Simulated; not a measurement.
# Li4Pd4GaMn3C, r2SCAN: a self-consistent calculation at fixed positions

Program: an electronic-structure code (development build), plane waves with its own PAW datasets. The cell is a stack of two films. It was generated, and needn't be a real material.

## Input

Lengths are in Å, energies in eV and positions fractional. Keys for the starting density, mixing and convergence are left out.

```yaml
crystal:
  lattice:
    - [4.134571, 0.030611, 0.021025]
    - [0.025412, 3.353823, -0.03908]
    - [0.069927, -0.156567, 13.928617]
  atoms:
    - { symbol: Li, position: [0.071873, 0.029218, 0.106399] }
    - { symbol: Li, position: [0.06983, 0.507381, 0.257929] }
    - { symbol: Li, position: [0.074425, 0.036509, 0.409702] }
    - { symbol: Li, position: [0.076192, 0.521396, 0.559336] }
    - { symbol: Pd, position: [0.583404, 0.531899, 0.052407] }
    - { symbol: Pd, position: [0.578614, 0.01142, 0.205922] }
    - { symbol: Pd, position: [0.557465, 0.519286, 0.358704] }
    - { symbol: Pd, position: [0.590071, 0.005974, 0.515388] }
    - { symbol: Ga, position: [0.535486, 0.368197, 0.724902] }
    - { symbol: Mn, position: [0.005089, 0.855012, 0.724405] }
    - { symbol: Mn, position: [0.542646, 0.86684, 0.891732] }
    - { symbol: Mn, position: [0.038648, 0.378802, 0.88138] }
    - { symbol: C, position: [0.999795, 0.870117, 0.892443] }
kpoints:
  mp_grid: { grid: [4, 5, 2], shift: [0.5, 0.0, 0.5] }
magnetization:
  spin_polarized: false
scf:
  occupations: { method: fermi_dirac }
  lower_state_search: "off"
hamiltonian:
  pseudopotentials: { kind: paw }
  xc: r2scan
basis:
  ecutwfc: 500
```

## Result

- Free energy: -44513.4135 eV per cell, -3424.1087 eV per atom (its zero depends on the PAW datasets)
- Energy extrapolated to zero smearing: -44513.2169 eV per cell
- Valence electrons: 146
- k-points at the start of the run: 20
- Spin: not polarised

Electrons near each atom are the smooth valence density's integral over a sphere (radii in Å: Li 1.40, Pd 1.40, Ga 1.40, Mn 1.40, C 1.06). The spheres may overlap, only waves up to 11 Å⁻¹ are summed, and the values aren't ionic charges.

| Atom | Electrons |
|---|---|
| Li 1 | 2.86 |
| Li 2 | 2.91 |
| Li 3 | 2.89 |
| Li 4 | 2.77 |
| Pd 5 | 17.20 |
| Pd 6 | 17.32 |
| Pd 7 | 17.29 |
| Pd 8 | 17.20 |
| Ga 9 | 11.96 |
| Mn 10 | 14.28 |
| Mn 11 | 14.70 |
| Mn 12 | 15.74 |
| C 13 | 4.41 |

Long-wave Fourier components of the smooth valence density, as its integral over the cell times exp(-iG·r), in electrons:

| h k l | d, Å | Re | Im |
|---|---|---|---|
| 0 0 1 | 13.925 | 10.7 | 8.93 |
| 0 0 2 | 6.963 | -6.83 | 15.3 |
| 0 0 3 | 4.642 | -9.33 | -1.84 |
| 1 0 0 | 4.134 | -37.3 | 24.9 |
| 1 0 1 | 3.974 | 12.9 | 24.6 |
| 1 0 -1 | 3.952 | -3.36 | -26.6 |
| 1 0 2 | 3.571 | -5.47 | 8.45 |
| 1 0 -2 | 3.539 | -13.2 | -0.17 |
| 0 0 4 | 3.481 | 1.22 | 7.35 |
| 0 1 0 | 3.353 | 1.68 | 6.33 |
| 0 1 -1 | 3.277 | -7.75 | 1.03 |
| 0 1 1 | 3.243 | -11.8 | 5.71 |
| 1 0 3 | 3.103 | 1.14 | 1.86 |
| 1 0 -3 | 3.071 | -3.42 | -5.36 |

This state isn't known to be the ground state.
